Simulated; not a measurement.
# Mg6Tb2, r2SCAN: a self-consistent calculation at fixed positions

Program: an electronic-structure code (development build), plane waves with its own PAW datasets. The cell is strained, with displaced atoms. It was generated, and needn't be a real material.

## Input

Lengths are in Å, energies in eV and positions fractional. Keys for the starting density, mixing and convergence are left out.

```yaml
crystal:
  lattice:
    - [-3.526361, 7.102771, 3.518037]
    - [3.755115, 0.09572, 3.555351]
    - [3.760919, 3.623706, 0.089917]
  atoms:
    - { symbol: Mg, position: [0.252358, 0.79459, 0.506998] }
    - { symbol: Mg, position: [0.73125, 0.22234, 0.517499] }
    - { symbol: Tb, position: [2.6e-05, 0.04055, 0.972869] }
    - { symbol: Tb, position: [0.505651, 0.501879, 0.024641] }
    - { symbol: Mg, position: [0.110222, 0.38623, 0.248829] }
    - { symbol: Mg, position: [0.636381, 0.875401, 0.258317] }
    - { symbol: Mg, position: [0.375064, 0.109004, 0.69841] }
    - { symbol: Mg, position: [0.875324, 0.553971, 0.758734] }
kpoints:
  mp_grid: { grid: [3, 4, 5], shift: [0.5, 0.0, 0.0] }
magnetization:
  spin_polarized: false
scf:
  occupations: { method: fermi_dirac }
  lower_state_search: standard
hamiltonian:
  pseudopotentials: { kind: paw }
  xc: r2scan
basis:
  ecutwfc: 500
```

## Result

- Free energy: -31460.4526 eV per cell, -3932.5566 eV per atom (its zero depends on the PAW datasets)
- Energy extrapolated to zero smearing: -31460.2890 eV per cell
- Valence electrons: 98
- k-points at the start of the run: 31
- Spin: not polarised

Electrons near each atom are the smooth valence density's integral over a sphere (radii in Å: Mg 1.40, Tb 1.40). The spheres may overlap, only waves up to 11 Å⁻¹ are summed, and the values aren't ionic charges.

| Atom | Electrons |
|---|---|
| Mg 1 | 8.93 |
| Mg 2 | 8.95 |
| Tb 3 | 16.91 |
| Tb 4 | 16.88 |
| Mg 5 | 8.98 |
| Mg 6 | 9.02 |
| Mg 7 | 9.05 |
| Mg 8 | 9.05 |

Long-wave Fourier components of the smooth valence density, as its integral over the cell times exp(-iG·r), in electrons:

| h k l | d, Å | Re | Im |
|---|---|---|---|
| 1 0 0 | 8.164 | -0.14 | 1.65 |
| 0 1 1 | 4.509 | -3.24 | 1.78 |
| 1 0 1 | 4.305 | 3.77 | 6.37 |
| 1 1 1 | 4.255 | 19.9 | -1.59 |
| 0 1 0 | 4.246 | 1.46 | -5.73 |
| 0 0 1 | 4.114 | 9.20 | 1.04 |
| 1 -1 0 | 4.107 | 6.76 | 2.28 |
| 2 0 0 | 4.082 | 12.5 | -2.43 |
| 1 -1 -1 | 3.698 | 12.0 | 10.8 |
| 2 0 1 | 3.562 | 10.8 | -2.25 |
| 1 1 0 | 3.499 | 10.2 | -7.49 |
| 2 1 1 | 3.309 | 3.39 | 3.21 |
| 2 -1 0 | 3.277 | -6.21 | 4.29 |
| 1 0 -1 | 3.258 | 3.02 | -1.15 |

This state isn't known to be the ground state.
